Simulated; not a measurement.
# Bi4Zn2Cd8, r2SCAN: a self-consistent calculation at fixed positions

Program: an electronic-structure code (development build), plane waves with its own PAW datasets. The cell is a known structure type with other elements put in, then strained and with its atoms displaced. It was generated, and needn't be a real material.

## Input

Lengths are in Å, energies in eV and positions fractional. Keys for the starting density, mixing and convergence are left out.

```yaml
crystal:
  lattice:
    - [6.931135, -0.134013, 0.157523]
    - [-0.139436, 7.070673, 0.036838]
    - [2.779805, -0.009266, 7.937322]
  atoms:
    - { symbol: Bi, position: [0.253064, 0.496862, 0.431799] }
    - { symbol: Bi, position: [0.757012, 0.023884, 0.589095] }
    - { symbol: Zn, position: [0.762467, 0.478358, 0.80237] }
    - { symbol: Zn, position: [0.202235, 0.950074, 0.209072] }
    - { symbol: Cd, position: [0.016544, 0.228486, 0.243261] }
    - { symbol: Cd, position: [0.00405, 0.763925, 0.741644] }
    - { symbol: Cd, position: [0.0422, 0.253506, 0.711509] }
    - { symbol: Cd, position: [0.952003, 0.733402, 0.299186] }
    - { symbol: Bi, position: [0.238766, 0.518354, 0.934143] }
    - { symbol: Bi, position: [0.772275, 0.041528, 0.045946] }
    - { symbol: Cd, position: [0.564939, 0.455763, 0.613141] }
    - { symbol: Cd, position: [0.444884, 0.970199, 0.396487] }
    - { symbol: Cd, position: [0.586272, 0.438039, 0.089107] }
    - { symbol: Cd, position: [0.399805, 0.95804, 0.932742] }
kpoints:
  mp_grid: { grid: [3, 3, 3], shift: [0.5, 0.0, 0.5] }
magnetization:
  spin_polarized: false
scf:
  occupations: { method: gaussian, width: 0.2345 }
  lower_state_search: "off"
hamiltonian:
  pseudopotentials: { kind: paw }
  xc: r2scan
basis:
  ecutwfc: 500
```

## Result

- Free energy: -122435.3485 eV per cell, -8745.3820 eV per atom (its zero depends on the PAW datasets)
- Energy extrapolated to zero smearing: -122435.2723 eV per cell
- Valence electrons: 244
- k-points at the start of the run: 14
- Spin: not polarised

Electrons near each atom are the smooth valence density's integral over a sphere (radii in Å: Bi 1.40, Zn 1.40, Cd 1.40). The spheres may overlap, only waves up to 11 Å⁻¹ are summed, and the values aren't ionic charges.

| Atom | Electrons |
|---|---|
| Bi 1 | 12.87 |
| Bi 2 | 12.85 |
| Zn 3 | 11.57 |
| Zn 4 | 11.84 |
| Cd 5 | 18.76 |
| Cd 6 | 18.69 |
| Cd 7 | 18.79 |
| Cd 8 | 18.83 |
| Bi 9 | 12.81 |
| Bi 10 | 12.84 |
| Cd 11 | 18.74 |
| Cd 12 | 18.65 |
| Cd 13 | 18.77 |
| Cd 14 | 18.79 |

Long-wave Fourier components of the smooth valence density, as its integral over the cell times exp(-iG·r), in electrons:

| h k l | d, Å | Re | Im |
|---|---|---|---|
| 0 0 1 | 7.872 | 1.59 | 1.85 |
| 0 1 0 | 7.066 | 1.93 | -5.97 |
| 1 0 0 | 6.486 | 14.2 | -1.65 |
| 1 0 1 | 6.187 | -21.0 | -0.57 |
| 0 1 1 | 5.289 | 4.08 | -24.4 |
| 0 1 -1 | 5.228 | -0.80 | 18.9 |
| 1 -1 0 | 4.878 | -3.48 | -8.42 |
| 1 -1 1 | 4.724 | -8.45 | -7.36 |
| 1 1 0 | 4.684 | 12.8 | -1.63 |
| 1 1 1 | 4.588 | 6.86 | -8.32 |
| 1 0 -1 | 4.315 | 7.16 | -0.91 |
| 1 0 2 | 4.057 | -38.5 | -1.93 |
| 0 0 2 | 3.936 | -23.6 | -2.33 |
| 1 -1 -1 | 3.739 | -6.22 | -9.42 |

This state isn't known to be the ground state.
